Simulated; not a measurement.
# Pd4Lu4Pb2, PBE: a self-consistent calculation at fixed positions

Program: an electronic-structure code (development build), plane waves with its own PAW datasets. The cell is disordered. It was generated, and needn't be a real material.

## Input

Lengths are in Å, energies in eV and positions fractional. Keys for the starting density, mixing and convergence are left out.

```yaml
crystal:
  lattice:
    - [6.391151, 0.340416, -0.458702]
    - [-0.952592, 6.001392, 0.388215]
    - [-0.350232, 0.228495, 6.019109]
  atoms:
    - { symbol: Pd, position: [0.681362, 0.688656, 0.862917] }
    - { symbol: Pd, position: [0.384246, 0.930591, 0.662625] }
    - { symbol: Pd, position: [0.07892, 0.827462, 0.916776] }
    - { symbol: Pd, position: [0.722165, 0.905247, 0.467433] }
    - { symbol: Lu, position: [0.890219, 0.25855, 0.942028] }
    - { symbol: Lu, position: [0.440226, 0.100636, 0.101102] }
    - { symbol: Lu, position: [0.053308, 0.270872, 0.462027] }
    - { symbol: Lu, position: [0.566035, 0.389421, 0.514292] }
    - { symbol: Pb, position: [0.075119, 0.759163, 0.374789] }
    - { symbol: Pb, position: [0.290531, 0.499962, 0.833371] }
kpoints:
  mp_grid: { grid: [3, 3, 3], shift: [0.5, 0.0, 0.0] }
magnetization:
  spin_polarized: false
scf:
  occupations: { method: fermi_dirac }
  lower_state_search: "off"
hamiltonian:
  pseudopotentials: { kind: paw }
  xc: pbe
basis:
  ecutwfc: 420
```

## Result

- Free energy: -110634.8740 eV per cell, -11063.4874 eV per atom (its zero depends on the PAW datasets)
- Energy extrapolated to zero smearing: -110634.7575 eV per cell
- Valence electrons: 200
- k-points at the start of the run: 14
- Spin: not polarised

Electrons near each atom are the smooth valence density's integral over a sphere (radii in Å: Pd 1.40, Lu 1.40, Pb 1.40). The spheres may overlap, only waves up to 11 Å⁻¹ are summed, and the values aren't ionic charges.

| Atom | Electrons |
|---|---|
| Pd 1 | 17.35 |
| Pd 2 | 17.46 |
| Pd 3 | 17.39 |
| Pd 4 | 17.33 |
| Lu 5 | 22.89 |
| Lu 6 | 22.87 |
| Lu 7 | 22.96 |
| Lu 8 | 22.88 |
| Pb 9 | 12.19 |
| Pb 10 | 12.36 |

Long-wave Fourier components of the smooth valence density, as its integral over the cell times exp(-iG·r), in electrons:

| h k l | d, Å | Re | Im |
|---|---|---|---|
| 1 0 0 | 6.335 | -2.71 | 3.02 |
| 0 1 0 | 6.024 | 15.0 | -15.3 |
| 0 0 1 | 5.956 | -7.24 | 23.9 |
| 1 0 -1 | 4.617 | 8.45 | 1.48 |
| 1 -1 0 | 4.590 | -6.70 | -4.88 |
| 0 1 1 | 4.459 | -8.07 | -6.64 |
| 1 1 0 | 4.171 | -3.32 | -10.7 |
| 1 0 1 | 4.107 | 5.15 | -8.25 |
| 0 1 -1 | 4.043 | 24.5 | 17.1 |
| 1 -1 -1 | 3.952 | -8.58 | -16.4 |
| 1 1 -1 | 3.432 | -18.0 | -16.0 |
| 1 1 1 | 3.402 | 16.6 | 9.81 |
| 1 -1 1 | 3.385 | -27.4 | -7.97 |
| 2 0 0 | 3.168 | 28.3 | -8.70 |

This state isn't known to be the ground state.
